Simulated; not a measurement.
# O4Na2Mn2, r2SCAN: a self-consistent calculation at fixed positions

Program: an electronic-structure code (development build), plane waves with its own PAW datasets. The cell matches entry 1527537 of the Crystallography Open Database, at 1.003 times its volume per atom.

## Input

Lengths are in Å, energies in eV and positions fractional. Keys for the starting density, mixing and convergence are left out.

```yaml
crystal:
  lattice:
    - [2.86185349, 0.0, 0.0]
    - [0.0, 6.34432578, 0.0]
    - [0.0, 0.0, 4.78977577]
  atoms:
    - { symbol: O, position: [0.25, 0.172, 0.75] }
    - { symbol: O, position: [0.75, 0.828, 0.25] }
    - { symbol: Na, position: [0.25, 0.133, 0.25] }
    - { symbol: Na, position: [0.75, 0.867, 0.75] }
    - { symbol: O, position: [0.25, 0.582, 0.75] }
    - { symbol: O, position: [0.75, 0.418, 0.25] }
    - { symbol: Mn, position: [0.25, 0.6265, 0.25], spin: 4.5 }
    - { symbol: Mn, position: [0.75, 0.3735, 0.75], spin: -4.5 }
kpoints:
  mp_grid: { grid: [6, 3, 4], shift: [0.0, 0.0, 0.0] }
magnetization:
  spin_polarized: true
scf:
  occupations: { method: tetrahedron }
hamiltonian:
  pseudopotentials: { kind: paw }
  xc: r2scan
basis:
  ecutwfc: 500
```

## Result

- Free energy: -13065.5447 eV per cell, -1633.1931 eV per atom (its zero depends on the PAW datasets)
- Valence electrons: 72
- k-points at the start of the run: 24
- Spin: collinear
- Total spin moment of the cell: about 0.0 μB

Electrons near each atom are the smooth valence density's integral over a sphere (radii in Å: O 0.95, Na 1.40, Mn 1.40). The spheres may overlap, only waves up to 11 Å⁻¹ are summed, and the values aren't ionic charges. The spin moments are the program's own, from other spheres that don't overlap.

| Atom | Electrons | Spin moment, μB |
|---|---|---|
| O 1 | 5.74 | -0.04 |
| O 2 | 5.74 | 0.04 |
| Na 3 | 8.52 | 0.00 |
| Na 4 | 8.52 | 0.00 |
| O 5 | 5.75 | 0.07 |
| O 6 | 5.75 | -0.07 |
| Mn 7 | 14.98 | 3.25 |
| Mn 8 | 14.98 | -3.25 |

Long-wave Fourier components of the smooth valence density, as its integral over the cell times exp(-iG·r), in electrons:

| h k l | d, Å | Re | Im |
|---|---|---|---|
| 0 1 0 | 6.344 | -12.4 | 0.00 |
| 0 1 1 | 3.823 | 9.68 | 0.00 |
| 0 1 -1 | 3.823 | -9.68 | 0.00 |
| 0 2 0 | 3.172 | -2.22 | 0.00 |
| 0 2 1 | 2.645 | -17.5 | 0.00 |
| 0 2 -1 | 2.645 | 17.5 | 0.00 |
| 1 1 0 | 2.609 | 0.83 | 0.00 |
| 1 -1 0 | 2.609 | -0.83 | 0.00 |
| 1 0 1 | 2.457 | -14.6 | 0.00 |
| 1 0 -1 | 2.457 | 14.6 | 0.00 |
| 0 0 2 | 2.395 | -44.6 | 0.00 |
| 1 1 1 | 2.291 | 1.19 | 0.00 |
| 1 1 -1 | 2.291 | -1.19 | 0.00 |
| 1 -1 1 | 2.291 | 1.19 | 0.00 |

This state isn't known to be the ground state.
